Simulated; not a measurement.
# Ni2S2Tl, a composed functional: a self-consistent calculation at fixed positions

Program: an electronic-structure code (development build), plane waves with its own PAW datasets. The cell is strained, with displaced atoms. It was generated, and needn't be a real material.

## Input

Lengths are in Å, energies in eV and positions fractional. Keys for the starting density, mixing and convergence are left out.

```yaml
crystal:
  lattice:
    - [0.0064, 3.904631, 0.01259]
    - [3.835008, 0.0064, 0.03255]
    - [1.865896, 1.934317, -6.575152]
  atoms:
    - { symbol: Ni, position: [0.774407, 0.226657, 0.490003] }
    - { symbol: Ni, position: [0.244681, 0.717354, 0.498982] }
    - { symbol: S, position: [0.334823, 0.384599, 0.275726] }
    - { symbol: S, position: [0.629914, 0.608981, 0.730429] }
    - { symbol: Tl, position: [0.993196, 0.019597, 0.983056] }
kpoints:
  mp_grid: { grid: [3, 3, 2], shift: [0, 0, 0] }
magnetization:
  spin_polarized: false
scf:
  occupations: { method: fermi_dirac }
hamiltonian:
  pseudopotentials: { kind: paw }
  xc:
    exchange: pbe
    correlation: pbe
    exx: { coeff: 0.247, omega: 0.245 }
basis:
  ecutwfc: 420
```

## Result

The hybrid ran on the mesh above. Its free energy and density were then corrected to a 5×5×3 mesh, by adding the change that a PBE run showed between the two meshes.

- Free energy: -24928.2966 eV per cell, -4985.6593 eV per atom (its zero depends on the PAW datasets)
- Valence electrons: 61
- k-points at the start of the run: 10
- Spin: not polarised

Electrons near each atom are the smooth valence density's integral over a sphere (radii in Å: Ni 1.38, S 1.32, Tl 1.40). The spheres may overlap, only waves up to 11 Å⁻¹ are summed, and the values aren't ionic charges.

| Atom | Electrons |
|---|---|
| Ni 1 | 17.51 |
| Ni 2 | 17.54 |
| S 3 | 5.30 |
| S 4 | 5.26 |
| Tl 5 | 11.15 |

Long-wave Fourier components of the smooth valence density, as its integral over the cell times exp(-iG·r), in electrons:

| h k l | d, Å | Re | Im |
|---|---|---|---|
| 0 0 1 | 6.597 | -24.0 | 0.05 |
| 1 0 0 | 3.751 | 7.00 | -0.24 |
| 1 0 1 | 3.737 | 1.39 | 0.81 |
| 0 1 0 | 3.699 | 2.07 | -1.28 |
| 0 1 1 | 3.666 | 4.67 | -0.14 |
| 0 0 2 | 3.299 | 29.9 | 3.83 |
| 1 0 -1 | 2.929 | 7.75 | 0.44 |
| 0 1 -1 | 2.915 | 11.7 | -1.13 |
| 1 0 2 | 2.911 | 11.4 | 1.94 |
| 0 1 2 | 2.866 | 11.6 | 0.70 |
| 1 1 1 | 2.740 | -15.0 | -3.24 |
| 1 -1 0 | 2.732 | -14.9 | 7.51 |
| 1 1 0 | 2.546 | 30.1 | 2.39 |
| 1 -1 1 | 2.530 | 30.1 | -3.44 |

This state isn't known to be the ground state.
